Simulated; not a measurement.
# CdI2, PBE: a self-consistent calculation at fixed positions

Program: an electronic-structure code (development build), plane waves with its own PAW datasets. The cell is a known structure type with other elements put in, then strained and with its atoms displaced. It was generated, and needn't be a real material.

## Input

Lengths are in Å, energies in eV and positions fractional. Keys for the starting density, mixing and convergence are left out.

```yaml
crystal:
  lattice:
    - [4.340534, 2.8e-05, -0.002584]
    - [-2.170242, 3.748137, 0.005926]
    - [-0.003958, 0.008197, 6.6319]
  atoms:
    - { symbol: Cd, position: [0.066685, 0.060955, 0.985079] }
    - { symbol: I, position: [0.290786, 0.619473, 0.266165] }
    - { symbol: I, position: [0.633181, 0.350421, 0.783086] }
kpoints:
  mp_grid: { grid: [5, 5, 3], shift: [0.0, 0.0, 0.0] }
magnetization:
  spin_polarized: false
scf:
  occupations: { method: fermi_dirac }
  lower_state_search: "off"
hamiltonian:
  pseudopotentials: { kind: paw }
  xc: pbe
basis:
  ecutwfc: 420
```

## Result

- Free energy: -23281.4106 eV per cell, -7760.4702 eV per atom (its zero depends on the PAW datasets)
- Energy extrapolated to zero smearing: -23281.4106 eV per cell
- Valence electrons: 54
- k-points at the start of the run: 38
- Spin: not polarised

Electrons near each atom are the smooth valence density's integral over a sphere (radii in Å: Cd 1.40, I 1.40). The spheres may overlap, only waves up to 11 Å⁻¹ are summed, and the values aren't ionic charges.

| Atom | Electrons |
|---|---|
| Cd 1 | 18.72 |
| I 2 | 15.10 |
| I 3 | 15.19 |

Long-wave Fourier components of the smooth valence density, as its integral over the cell times exp(-iG·r), in electrons:

| h k l | d, Å | Re | Im |
|---|---|---|---|
| 0 0 1 | 6.632 | 19.6 | 1.34 |
| 1 0 0 | 3.756 | 2.83 | -8.88 |
| 1 -1 0 | 3.756 | 7.08 | -1.72 |
| 0 1 0 | 3.748 | -1.73 | -7.18 |
| 0 0 2 | 3.316 | -6.71 | 9.31 |
| 1 -1 -1 | 3.272 | -5.84 | -7.98 |
| 1 0 1 | 3.269 | -6.17 | -6.23 |
| 1 0 -1 | 3.268 | 29.4 | 0.14 |
| 0 1 1 | 3.267 | 29.0 | -4.93 |
| 1 -1 1 | 3.265 | 34.0 | 0.62 |
| 0 1 -1 | 3.260 | -3.92 | -10.7 |
| 1 -1 -2 | 2.489 | 14.9 | -0.86 |
| 0 1 2 | 2.487 | 23.6 | -4.91 |
| 1 0 2 | 2.486 | 17.6 | -3.13 |

This state isn't known to be the ground state.
